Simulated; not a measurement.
# K2NaAlF6, r2SCAN: a self-consistent calculation at fixed positions

Program: an electronic-structure code (development build), plane waves with its own PAW datasets. The cell is a slab in vacuum. It was generated, and needn't be a real material.

## Input

Lengths are in Å, energies in eV and positions fractional. Keys for the starting density, mixing and convergence are left out.

```yaml
crystal:
  lattice:
    - [5.914107, 0.0, 0.0]
    - [2.944717, -5.117878, 0.0]
    - [0.0, 0.0, 20.62976671]
  atoms:
    - { symbol: K, position: [0.294341, 0.334593, 0.43103598] }
    - { symbol: K, position: [0.953979, 0.994894, 0.54511605] }
    - { symbol: Na, position: [0.626061, 0.637942, 0.48933818] }
    - { symbol: Al, position: [0.276376, 0.325355, 0.58797401] }
    - { symbol: F, position: [0.470021, 0.433017, 0.5584539] }
    - { symbol: F, position: [0.255302, 0.841037, 0.42393155] }
    - { symbol: F, position: [0.868017, 0.747541, 0.4221625] }
    - { symbol: F, position: [0.009883, 0.462788, 0.55015207] }
    - { symbol: F, position: [0.809819, 0.256853, 0.41202599] }
    - { symbol: F, position: [0.391257, 0.044469, 0.54880729] }
kpoints:
  mp_grid: { grid: [4, 4, 1], shift: [0.5, 0.0, 0.0] }
magnetization:
  spin_polarized: false
scf:
  occupations: { method: fermi_dirac }
  lower_state_search: "off"
hamiltonian:
  pseudopotentials: { kind: paw }
  xc: r2scan
efield:
  axis: 3
  dipole_correction: true
basis:
  ecutwfc: 500
```

## Result

- Free energy: -9977.8813 eV per cell, -997.7881 eV per atom (its zero depends on the PAW datasets)
- Energy extrapolated to zero smearing: -9977.7213 eV per cell
- Valence electrons: 72
- k-points at the start of the run: 8
- Spin: not polarised

Electrons near each atom are the smooth valence density's integral over a sphere (radii in Å: K 1.40, Na 1.40, Al 1.40, F 0.96). The spheres may overlap, only waves up to 11 Å⁻¹ are summed, and the values aren't ionic charges.

| Atom | Electrons |
|---|---|
| K 1 | 7.82 |
| K 2 | 7.80 |
| Na 3 | 8.32 |
| Al 4 | 5.22 |
| F 5 | 6.80 |
| F 6 | 6.56 |
| F 7 | 6.58 |
| F 8 | 6.85 |
| F 9 | 6.53 |
| F 10 | 6.82 |

Long-wave Fourier components of the smooth valence density, as its integral over the cell times exp(-iG·r), in electrons:

| h k l | d, Å | Re | Im |
|---|---|---|---|
| 0 0 1 | 20.630 | -65.9 | -3.94 |
| 0 0 2 | 10.315 | 49.3 | 6.06 |
| 0 0 3 | 6.877 | -27.1 | -4.98 |
| 0 0 4 | 5.157 | 4.72 | 0.36 |
| 1 0 0 | 5.126 | 0.74 | -1.97 |
| 0 1 0 | 5.118 | -5.14 | -1.55 |
| 1 1 0 | 5.115 | -0.67 | -1.68 |
| 1 0 1 | 4.975 | 1.97 | -0.63 |
| 1 0 -1 | 4.975 | -2.31 | 3.85 |
| 0 1 1 | 4.967 | 7.62 | 0.50 |
| 0 1 -1 | 4.967 | 2.13 | 1.16 |
| 1 1 1 | 4.965 | 0.18 | 0.13 |
| 1 1 -1 | 4.965 | 1.75 | 4.17 |
| 1 0 2 | 4.590 | -4.81 | 2.97 |

This state isn't known to be the ground state.
